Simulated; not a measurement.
# MnO, PBE: a self-consistent calculation at fixed positions

Program: an electronic-structure code (development build), plane waves with its own PAW datasets. The cell matches entry 1010436 of the Crystallography Open Database, at 1.014 times its volume per atom.

## Input

Lengths are in Å, energies in eV and positions fractional. Keys for the starting density, mixing and convergence are left out.

```yaml
crystal:
  lattice:
    - [0.0, 2.227322, 2.227322]
    - [2.227322, 0.0, 2.227322]
    - [2.227322, 2.227322, 0.0]
  atoms:
    - { symbol: Mn, position: [0.0, 0.0, 0.0] }
    - { symbol: O, position: [0.5, 0.5, 0.5] }
kpoints:
  mp_grid: { grid: [7, 7, 7], shift: [0.0, 0.0, 0.0] }
magnetization:
  spin_polarized: false
scf:
  occupations: { method: gaussian, width: 0.204 }
  lower_state_search: "off"
hamiltonian:
  pseudopotentials: { kind: paw }
  xc: pbe
basis:
  ecutwfc: 420
```

## Result

- Free energy: -4464.0547 eV per cell, -2232.0273 eV per atom (its zero depends on the PAW datasets)
- Energy extrapolated to zero smearing: -4463.9724 eV per cell
- Valence electrons: 21
- k-points at the start of the run: 20
- Spin: not polarised

Electrons near each atom are the smooth valence density's integral over a sphere (radii in Å: Mn 1.40, O 0.95). The spheres may overlap, only waves up to 11 Å⁻¹ are summed, and the values aren't ionic charges.

| Atom | Electrons |
|---|---|
| Mn 1 | 14.25 |
| O 2 | 5.58 |

Long-wave Fourier components of the smooth valence density, as its integral over the cell times exp(-iG·r), in electrons:

| h k l | d, Å | Re | Im |
|---|---|---|---|
| 0 0 1 | 2.572 | 5.45 | 0.00 |
| 0 1 0 | 2.572 | 5.45 | 0.00 |
| 1 0 0 | 2.572 | 5.45 | 0.00 |
| 1 1 1 | 2.572 | 5.45 | 0.00 |
| 0 1 1 | 2.227 | 11.7 | 0.00 |
| 1 0 1 | 2.227 | 11.7 | 0.00 |
| 1 1 0 | 2.227 | 11.7 | 0.00 |
| 0 1 -1 | 1.575 | 7.64 | 0.00 |
| 1 0 -1 | 1.575 | 7.64 | 0.00 |
| 1 1 2 | 1.575 | 7.64 | 0.00 |
| 1 2 1 | 1.575 | 7.64 | 0.00 |
| 1 -1 0 | 1.575 | 7.64 | 0.00 |
| 2 1 1 | 1.575 | 7.64 | 0.00 |
| 0 1 2 | 1.343 | 3.00 | 0.00 |

This state isn't known to be the ground state.
